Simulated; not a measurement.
# LuCu2Si2, HSE06: a self-consistent calculation at fixed positions

Program: an electronic-structure code (development build), plane waves with its own PAW datasets. The cell is a known structure type with other elements put in, then strained and with its atoms displaced. It was generated, and needn't be a real material.

## Input

Lengths are in Å, energies in eV and positions fractional. Keys for the starting density, mixing and convergence are left out.

```yaml
crystal:
  lattice:
    - [-0.000623, 4.005934, 0.003086]
    - [4.04403, -0.000623, 0.012696]
    - [2.006329, 1.998919, -4.890848]
  atoms:
    - { symbol: Lu, position: [0.976265, 0.99708, 0.002537], spin: 0.0 }
    - { symbol: Cu, position: [0.779831, 0.234175, 0.501048], spin: 1.0 }
    - { symbol: Cu, position: [0.261236, 0.76528, 0.481967], spin: 1.0 }
    - { symbol: Si, position: [0.363269, 0.367725, 0.24561], spin: 0.0 }
    - { symbol: Si, position: [0.590527, 0.624211, 0.767079], spin: 0.0 }
kpoints:
  mp_grid: { grid: [3, 3, 2], shift: [0, 0, 0] }
magnetization:
  spin_polarized: true
scf:
  occupations: { method: fermi_dirac }
hamiltonian:
  pseudopotentials: { kind: paw }
  xc: hse06
basis:
  ecutwfc: 420
```

## Result

The hybrid ran on the mesh above. Its free energy and density were then corrected to a 5×5×4 mesh, by adding the change that a PBE run showed between the two meshes.

- Free energy: -29255.6040 eV per cell, -5851.1208 eV per atom (its zero depends on the PAW datasets)
- Valence electrons: 71
- k-points at the start of the run: 10
- Spin: collinear, with every site's spin moment under 0.01 μB

Electrons near each atom are the smooth valence density's integral over a sphere (radii in Å: Lu 1.40, Cu 1.40, Si 1.40). The spheres may overlap, only waves up to 11 Å⁻¹ are summed, and the values aren't ionic charges.

| Atom | Electrons |
|---|---|
| Lu 1 | 22.75 |
| Cu 2 | 18.87 |
| Cu 3 | 18.86 |
| Si 4 | 3.72 |
| Si 5 | 3.57 |

Long-wave Fourier components of the smooth valence density, as its integral over the cell times exp(-iG·r), in electrons:

| h k l | d, Å | Re | Im |
|---|---|---|---|
| 0 0 1 | 4.899 | -12.5 | -2.17 |
| 0 1 0 | 3.746 | 19.8 | 0.29 |
| 0 1 1 | 3.730 | 15.2 | 0.02 |
| 1 0 0 | 3.710 | 18.1 | 2.21 |
| 1 0 1 | 3.706 | 12.7 | 2.57 |
| 1 -1 0 | 2.846 | -9.72 | 6.10 |
| 1 1 1 | 2.845 | -10.3 | 4.89 |
| 0 1 -1 | 2.549 | 12.0 | 0.80 |
| 1 0 -1 | 2.533 | 15.8 | 2.65 |
| 0 1 2 | 2.533 | 15.4 | -0.31 |
| 1 0 2 | 2.529 | 20.7 | 1.75 |
| 1 1 0 | 2.466 | 41.0 | -0.85 |
| 1 -1 1 | 2.465 | 40.6 | -0.29 |
| 1 -1 -1 | 2.458 | 40.7 | -2.59 |

This state isn't known to be the ground state.
